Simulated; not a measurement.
# S7RbP2In, PBEsol: a self-consistent calculation at fixed positions

Program: an electronic-structure code (development build), plane waves with its own PAW datasets. The cell is a known structure type with other elements put in, then strained and with its atoms displaced. It was generated, and needn't be a real material.

## Input

Lengths are in Å, energies in eV and positions fractional. Keys for the starting density, mixing and convergence are left out.

```yaml
crystal:
  lattice:
    - [4.642932, 5.268534, -0.075742]
    - [4.571077, -5.205458, -0.055627]
    - [1.123097, 0.019636, -6.393974]
  atoms:
    - { symbol: S, position: [0.707976, 0.630292, 0.306087] }
    - { symbol: S, position: [0.371391, 0.286645, 0.714979] }
    - { symbol: S, position: [0.887237, 0.523432, 0.80086] }
    - { symbol: S, position: [0.482525, 0.099685, 0.182746] }
    - { symbol: Rb, position: [0.923194, 0.087316, 0.494954] }
    - { symbol: P, position: [0.953692, 0.637369, 0.088884] }
    - { symbol: P, position: [0.357526, 0.047087, 0.921247] }
    - { symbol: In, position: [0.502015, 0.502181, 0.99167] }
    - { symbol: S, position: [0.023979, 0.966458, 0.987711] }
    - { symbol: S, position: [0.168594, 0.520336, 0.249887] }
    - { symbol: S, position: [0.479869, 0.826106, 0.740563] }
kpoints:
  mp_grid: { grid: [3, 3, 3], shift: [0.0, 0.0, 0.0] }
magnetization:
  spin_polarized: false
scf:
  occupations: { method: fermi_dirac }
  lower_state_search: "off"
hamiltonian:
  pseudopotentials: { kind: paw }
  xc: pbesol
basis:
  ecutwfc: 420
```

## Result

- Free energy: -16421.5257 eV per cell, -1492.8660 eV per atom (its zero depends on the PAW datasets)
- Energy extrapolated to zero smearing: -16421.5256 eV per cell
- Valence electrons: 74
- k-points at the start of the run: 14
- Spin: not polarised

Electrons near each atom are the smooth valence density's integral over a sphere (radii in Å: S 1.32, Rb 1.40, P 1.39, In 1.40). The spheres may overlap, only waves up to 11 Å⁻¹ are summed, and the values aren't ionic charges.

| Atom | Electrons |
|---|---|
| S 1 | 5.30 |
| S 2 | 5.44 |
| S 3 | 5.19 |
| S 4 | 5.31 |
| Rb 5 | 7.44 |
| P 6 | 4.98 |
| P 7 | 5.16 |
| In 8 | 11.26 |
| S 9 | 5.25 |
| S 10 | 5.27 |
| S 11 | 5.21 |

Long-wave Fourier components of the smooth valence density, as its integral over the cell times exp(-iG·r), in electrons:

| h k l | d, Å | Re | Im |
|---|---|---|---|
| 1 0 0 | 6.892 | -7.05 | -0.23 |
| 0 1 0 | 6.805 | -7.09 | 0.94 |
| 0 0 1 | 6.377 | 16.0 | 0.93 |
| 1 -1 0 | 5.237 | 11.6 | -5.71 |
| 1 0 1 | 5.060 | -7.75 | -9.25 |
| 0 1 1 | 5.012 | -6.81 | 7.39 |
| 1 1 0 | 4.526 | 0.23 | -0.75 |
| 1 0 -1 | 4.376 | -11.9 | -0.63 |
| 0 1 -1 | 4.362 | -11.0 | 1.19 |
| 1 1 1 | 4.067 | 8.34 | 1.68 |
| 1 -1 1 | 4.054 | 5.16 | -10.3 |
| 1 -1 -1 | 4.040 | 3.80 | -12.4 |
| 2 0 0 | 3.446 | 17.4 | 9.47 |
| 1 1 -1 | 3.403 | -2.07 | 0.26 |

This state isn't known to be the ground state.
